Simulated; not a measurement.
# MnCl2F2H4, r2SCAN: a self-consistent calculation at fixed positions

Program: an electronic-structure code (development build), plane waves with its own PAW datasets. The cell is a slab in vacuum. It was generated, and needn't be a real material.

## Input

Lengths are in Å, energies in eV and positions fractional. Keys for the starting density, mixing and convergence are left out.

```yaml
crystal:
  lattice:
    - [6.117416, 0.0, 0.0]
    - [0.277673, 3.787574, 0.0]
    - [0.0, 0.0, 13.458205]
  atoms:
    - { symbol: Mn, position: [0.919407, 0.065147, 0.219674] }
    - { symbol: Cl, position: [0.096508, 0.528391, 0.327029] }
    - { symbol: Cl, position: [0.707542, 0.58873, 0.1187] }
    - { symbol: F, position: [0.624408, 0.091033, 0.321017] }
    - { symbol: F, position: [0.185602, 0.023472, 0.115269] }
    - { symbol: H, position: [0.615058, 0.994323, 0.399598] }
    - { symbol: H, position: [0.450763, 0.196588, 0.310521] }
    - { symbol: H, position: [0.198503, 0.112715, 0.040041] }
    - { symbol: H, position: [0.353763, 0.938937, 0.123431] }
kpoints:
  mp_grid: { grid: [3, 5, 1], shift: [0.5, 0.5, 0.0] }
magnetization:
  spin_polarized: false
scf:
  occupations: { method: fermi_dirac }
  lower_state_search: "off"
hamiltonian:
  pseudopotentials: { kind: paw }
  xc: r2scan
basis:
  ecutwfc: 500
```

## Result

- Free energy: -7746.6329 eV per cell, -860.7370 eV per atom (its zero depends on the PAW datasets)
- Energy extrapolated to zero smearing: -7746.5107 eV per cell
- Valence electrons: 47
- k-points at the start of the run: 8
- Spin: not polarised

Electrons near each atom are the smooth valence density's integral over a sphere (radii in Å: Mn 1.40, Cl 1.28, F 0.96, H 0.66). The spheres may overlap, only waves up to 11 Å⁻¹ are summed, and the values aren't ionic charges.

| Atom | Electrons |
|---|---|
| Mn 1 | 13.99 |
| Cl 2 | 6.16 |
| Cl 3 | 6.16 |
| F 4 | 6.78 |
| F 5 | 6.83 |
| H 6 | 0.66 |
| H 7 | 0.65 |
| H 8 | 0.74 |
| H 9 | 0.75 |

Long-wave Fourier components of the smooth valence density, as its integral over the cell times exp(-iG·r), in electrons:

| h k l | d, Å | Re | Im |
|---|---|---|---|
| 0 0 1 | 13.458 | 7.25 | -38.1 |
| 0 0 2 | 6.729 | -18.6 | -7.41 |
| 1 0 0 | 6.101 | 11.5 | 6.49 |
| 1 0 1 | 5.557 | 10.1 | -11.7 |
| 1 0 -1 | 5.557 | -3.56 | 10.0 |
| 1 0 2 | 4.520 | -9.46 | -12.7 |
| 1 0 -2 | 4.520 | -8.80 | -1.64 |
| 0 0 3 | 4.486 | -1.43 | 2.10 |
| 0 1 0 | 3.788 | 14.7 | -6.09 |
| 0 1 1 | 3.646 | -2.32 | -11.8 |
| 0 1 -1 | 3.646 | 9.67 | 14.2 |
| 1 0 3 | 3.614 | -13.3 | 5.99 |
| 1 0 -3 | 3.614 | -0.08 | -8.46 |
| 0 0 4 | 3.365 | -4.66 | -4.28 |

This state isn't known to be the ground state.
